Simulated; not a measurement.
# KAg2PS4, LDA with spin-orbit coupling: a self-consistent calculation at fixed positions

Program: an electronic-structure code (development build), plane waves with its own PAW datasets. The cell is strained, with displaced atoms. It was generated, and needn't be a real material.

## Input

Lengths are in Å, energies in eV and positions fractional. Keys for the starting density, mixing and convergence are left out.

```yaml
crystal:
  lattice:
    - [-3.388137, 3.152782, 4.038595]
    - [3.204338, -3.224312, 3.947245]
    - [3.524111, 3.360286, -4.096797]
  atoms:
    - { symbol: K, position: [0.497062, 0.491451, 0.962831] }
    - { symbol: Ag, position: [0.744605, 0.250507, 0.508455] }
    - { symbol: Ag, position: [0.262273, 0.756548, 0.540817] }
    - { symbol: P, position: [0.011474, 0.00488, 0.008262] }
    - { symbol: S, position: [0.302927, 0.284926, 0.393739] }
    - { symbol: S, position: [0.698236, 0.032116, 0.047533] }
    - { symbol: S, position: [0.930029, 0.94115, 0.598366] }
    - { symbol: S, position: [0.032352, 0.690053, 0.981781] }
kpoints:
  mp_grid: { grid: [4, 4, 4], shift: [0.5, 0.0, 0.5] }
magnetization:
  noncollinear: true
  spin_orbit: true
scf:
  occupations: { method: fermi_dirac }
hamiltonian:
  pseudopotentials: { kind: paw_fr }
  xc: lda
basis:
  ecutwfc: 420
```

## Result

- Free energy: -20623.5067 eV per cell, -2577.9383 eV per atom (its zero depends on the PAW datasets)
- Energy extrapolated to zero smearing: -20623.5062 eV per cell
- Valence electrons: 76
- k-points at the start of the run: 32
- Spin: spinor wavefunctions, with every site's spin moment under 0.01 μB

Electrons near each atom are the smooth valence density's integral over a sphere (radii in Å: K 1.40, Ag 1.40, P 1.39, S 1.32). The spheres may overlap, only waves up to 11 Å⁻¹ are summed, and the values aren't ionic charges.

| Atom | Electrons |
|---|---|
| K 1 | 7.87 |
| Ag 2 | 18.12 |
| Ag 3 | 17.94 |
| P 4 | 5.79 |
| S 5 | 5.56 |
| S 6 | 5.46 |
| S 7 | 5.30 |
| S 8 | 5.68 |

Long-wave Fourier components of the smooth valence density, as the integral over the cell of the density times exp(-iG·r), in electrons:

| h k l | d, Å | Re | Im |
|---|---|---|---|
| 1 0 -1 | 5.256 | -1.76 | 2.06 |
| 0 1 -1 | 5.085 | 3.44 | 5.59 |
| 0 1 0 | 5.030 | 2.92 | 0.10 |
| 1 0 0 | 5.003 | 0.06 | 0.71 |
| 0 0 1 | 4.772 | -20.0 | 5.36 |
| 1 -1 0 | 4.583 | -17.7 | -0.46 |
| 1 1 -1 | 3.990 | -21.7 | -4.35 |
| 1 -1 -1 | 3.360 | 25.3 | 2.68 |
| 1 -1 1 | 3.254 | 26.3 | -3.05 |
| 1 1 -2 | 3.129 | 29.4 | 14.9 |
| 2 0 -1 | 3.038 | 33.1 | -6.96 |
| 1 1 0 | 2.997 | 30.5 | 7.41 |
| 0 2 -1 | 2.981 | 32.4 | -4.36 |
| 1 0 -2 | 2.884 | -1.86 | 6.52 |

This state isn't known to be the ground state.
